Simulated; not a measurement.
# VRu, r2SCAN: a self-consistent calculation at fixed positions

Program: an electronic-structure code (development build), plane waves with its own PAW datasets. The cell is strained, with displaced atoms. It was generated, and needn't be a real material.

## Input

Lengths are in Å, energies in eV and positions fractional. Keys for the starting density, mixing and convergence are left out.

```yaml
crystal:
  lattice:
    - [2.96759, -0.055247, 0.019018]
    - [-0.055247, 2.908553, 0.035636]
    - [0.019018, 0.035636, 2.979071]
  atoms:
    - { symbol: V, position: [0.48197, 0.519735, 0.491703] }
    - { symbol: Ru, position: [0.97724, 0.005181, 0.996115] }
kpoints:
  mp_grid: { grid: [6, 6, 6], shift: [0.0, 0.5, 0.0] }
magnetization:
  spin_polarized: false
scf:
  occupations: { method: fermi_dirac }
  lower_state_search: "off"
hamiltonian:
  pseudopotentials: { kind: paw }
  xc: r2scan
basis:
  ecutwfc: 500
```

## Result

- Free energy: -8808.3141 eV per cell, -4404.1570 eV per atom (its zero depends on the PAW datasets)
- Energy extrapolated to zero smearing: -8808.2680 eV per cell
- Valence electrons: 29
- k-points at the start of the run: 108
- Spin: not polarised

Electrons near each atom are the smooth valence density's integral over a sphere (radii in Å: V 1.40, Ru 1.40). The spheres may overlap, only waves up to 11 Å⁻¹ are summed, and the values aren't ionic charges.

| Atom | Electrons |
|---|---|
| V 1 | 12.73 |
| Ru 2 | 15.54 |

Long-wave Fourier components of the smooth valence density, as its integral over the cell times exp(-iG·r), in electrons:

| h k l | d, Å | Re | Im |
|---|---|---|---|
| 0 0 1 | 2.978 | 1.32 | -0.20 |
| 1 0 0 | 2.966 | 1.25 | 0.43 |
| 0 1 0 | 2.906 | 1.29 | 0.71 |
| 1 -1 0 | 2.116 | 12.0 | 2.51 |
| 1 0 1 | 2.116 | 12.1 | 2.04 |
| 0 1 1 | 2.106 | 12.2 | -0.48 |
| 1 0 -1 | 2.087 | 12.0 | 1.09 |
| 0 1 -1 | 2.055 | 11.7 | -1.36 |
| 1 1 0 | 2.038 | 11.6 | 0.59 |
| 1 -1 -1 | 1.732 | -0.29 | -0.20 |
| 1 -1 1 | 1.718 | -0.24 | -0.47 |
| 1 1 1 | 1.703 | -0.40 | 0.38 |
| 1 1 -1 | 1.661 | -0.43 | 0.61 |
| 0 0 2 | 1.489 | 6.61 | 0.53 |

This state isn't known to be the ground state.
